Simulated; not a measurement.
# AuAgCs2F6, a composed functional: a self-consistent calculation at fixed positions

Program: an electronic-structure code (development build), plane waves with its own PAW datasets. The cell is a known structure type with other elements put in, at an estimated volume. It was generated, and needn't be a real material.

## Input

Lengths are in Å, energies in eV and positions fractional. Keys for the starting density, mixing and convergence are left out.

```yaml
crystal:
  lattice:
    - [0.0, 6.439997, 0.0]
    - [6.439997, 0.0, 0.0]
    - [3.219999, 3.219999, -4.803819]
  atoms:
    - { symbol: Au, position: [0.0, 0.0, 0.0] }
    - { symbol: Ag, position: [0.5, 0.5, 0.0] }
    - { symbol: Cs, position: [0.75, 0.25, 0.5] }
    - { symbol: Cs, position: [0.25, 0.75, 0.5] }
    - { symbol: F, position: [0.285, 0.285, 0.43] }
    - { symbol: F, position: [0.715, 0.715, 0.57] }
    - { symbol: F, position: [0.22, 0.22, 0.0] }
    - { symbol: F, position: [0.22, 0.78, 0.0] }
    - { symbol: F, position: [0.78, 0.78, 0.0] }
    - { symbol: F, position: [0.78, 0.22, 0.0] }
kpoints:
  mp_grid: { grid: [4, 4, 4], shift: [0.0, 0.0, 0.5] }
magnetization:
  spin_polarized: false
scf:
  occupations: { method: fermi_dirac }
  lower_state_search: "off"
hamiltonian:
  pseudopotentials: { kind: paw }
  xc: { exchange: rpw86, correlation: pbe }
total_charge: 1
basis:
  ecutwfc: 420
```

## Result

- Free energy: -37215.1121 eV per cell, -3721.5112 eV per atom (its zero depends on the PAW datasets)
- Energy extrapolated to zero smearing: -37215.0631 eV per cell
- Valence electrons: 97
- k-points at the start of the run: 11
- Spin: not polarised

Electrons near each atom are the smooth valence density's integral over a sphere (radii in Å: Au 1.40, Ag 1.40, Cs 1.40, F 0.96). The spheres may overlap, only waves up to 11 Å⁻¹ are summed, and the values aren't ionic charges.

| Atom | Electrons |
|---|---|
| Au 1 | 17.80 |
| Ag 2 | 17.73 |
| Cs 3 | 6.64 |
| Cs 4 | 6.64 |
| F 5 | 6.61 |
| F 6 | 6.61 |
| F 7 | 6.63 |
| F 8 | 6.63 |
| F 9 | 6.63 |
| F 10 | 6.63 |

Long-wave Fourier components of the smooth valence density, as its integral over the cell times exp(-iG·r), in electrons:

| h k l | d, Å | Re | Im |
|---|---|---|---|
| 0 1 1 | 5.349 | 1.56 | 0.00 |
| 1 0 1 | 5.349 | 1.56 | 0.00 |
| 0 1 0 | 5.349 | 1.56 | 0.00 |
| 1 0 0 | 5.349 | 1.56 | 0.00 |
| 0 0 1 | 4.804 | 33.5 | 0.00 |
| 1 1 1 | 4.554 | 33.2 | 0.00 |
| 1 -1 0 | 4.554 | 33.2 | 0.00 |
| 1 1 2 | 3.305 | 23.1 | 0.00 |
| 1 -1 1 | 3.305 | 23.1 | 0.00 |
| 1 1 0 | 3.305 | 23.1 | 0.00 |
| 1 -1 -1 | 3.305 | 23.1 | 0.00 |
| 0 2 1 | 3.220 | 22.4 | 0.00 |
| 2 0 1 | 3.220 | 22.4 | 0.00 |
| 0 1 2 | 2.868 | 9.35 | 0.00 |

This state isn't known to be the ground state.
